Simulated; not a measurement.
# Ca3Cr7Ag2, a composed functional: a self-consistent calculation at fixed positions

Program: an electronic-structure code (development build), plane waves with its own PAW datasets. The cell is a known structure type with other elements put in, at an estimated volume. It was generated, and needn't be a real material.

## Input

Lengths are in Å, energies in eV and positions fractional. Keys for the starting density, mixing and convergence are left out.

```yaml
crystal:
  lattice:
    - [2.762644, 4.785034, 0.0]
    - [-2.762644, 4.785034, 0.0]
    - [0.0, -3.190023, 8.788231]
  atoms:
    - { symbol: Ca, position: [0.1429, 0.1429, 0.4287] }
    - { symbol: Ca, position: [0.8571, 0.8571, 0.5713] }
    - { symbol: Cr, position: [0.581, 0.581, 0.254] }
    - { symbol: Cr, position: [0.092, 0.581, 0.254] }
    - { symbol: Cr, position: [0.581, 0.092, 0.254] }
    - { symbol: Cr, position: [0.908, 0.419, 0.746] }
    - { symbol: Cr, position: [0.419, 0.419, 0.746] }
    - { symbol: Cr, position: [0.419, 0.908, 0.746] }
    - { symbol: Cr, position: [0.5, 0.5, 0.5] }
    - { symbol: Ca, position: [0.0, 0.0, 0.0] }
    - { symbol: Ag, position: [0.3356, 0.3356, 0.0068] }
    - { symbol: Ag, position: [0.6644, 0.6644, 0.9932] }
kpoints:
  mp_grid: { grid: [4, 4, 2], shift: [0.0, 0.0, 0.0] }
magnetization:
  spin_polarized: false
scf:
  occupations: { method: fermi_dirac }
  lower_state_search: "off"
hamiltonian:
  pseudopotentials: { kind: paw }
  xc: { exchange: { rpw86: 0.78, pbe: 0.22 }, correlation: lyp }
basis:
  ecutwfc: 420
```

## Result

- Free energy: -44511.8796 eV per cell, -3709.3233 eV per atom (its zero depends on the PAW datasets)
- Energy extrapolated to zero smearing: -44511.5311 eV per cell
- Valence electrons: 166
- k-points at the start of the run: 14
- Spin: not polarised

Electrons near each atom are the smooth valence density's integral over a sphere (radii in Å: Ca 1.40, Cr 1.40, Ag 1.40). The spheres may overlap, only waves up to 11 Å⁻¹ are summed, and the values aren't ionic charges.

| Atom | Electrons |
|---|---|
| Ca 1 | 8.58 |
| Ca 2 | 8.58 |
| Cr 3 | 13.21 |
| Cr 4 | 13.21 |
| Cr 5 | 13.21 |
| Cr 6 | 13.21 |
| Cr 7 | 13.21 |
| Cr 8 | 13.21 |
| Cr 9 | 13.28 |
| Ca 10 | 8.43 |
| Ag 11 | 18.24 |
| Ag 12 | 18.24 |

Long-wave Fourier components of the smooth valence density, as its integral over the cell times exp(-iG·r), in electrons:

| h k l | d, Å | Re | Im |
|---|---|---|---|
| 0 0 1 | 8.788 | 13.3 | 0.00 |
| 0 1 0 | 4.708 | -32.4 | 0.00 |
| 1 0 0 | 4.708 | -32.4 | 0.00 |
| 1 1 -1 | 4.708 | -32.4 | 0.00 |
| 1 1 0 | 4.498 | -8.62 | 0.00 |
| 0 1 -1 | 4.498 | -8.62 | 0.00 |
| 1 0 -1 | 4.498 | -8.62 | 0.00 |
| 0 0 2 | 4.394 | -9.76 | 0.00 |
| 0 1 1 | 3.872 | -0.98 | 0.00 |
| 1 0 1 | 3.872 | -0.98 | 0.00 |
| 1 1 -2 | 3.872 | -0.99 | 0.00 |
| 0 1 -2 | 3.543 | 0.20 | 0.00 |
| 1 0 -2 | 3.543 | 0.20 | 0.00 |
| 1 1 1 | 3.543 | 0.20 | 0.00 |

This state isn't known to be the ground state.
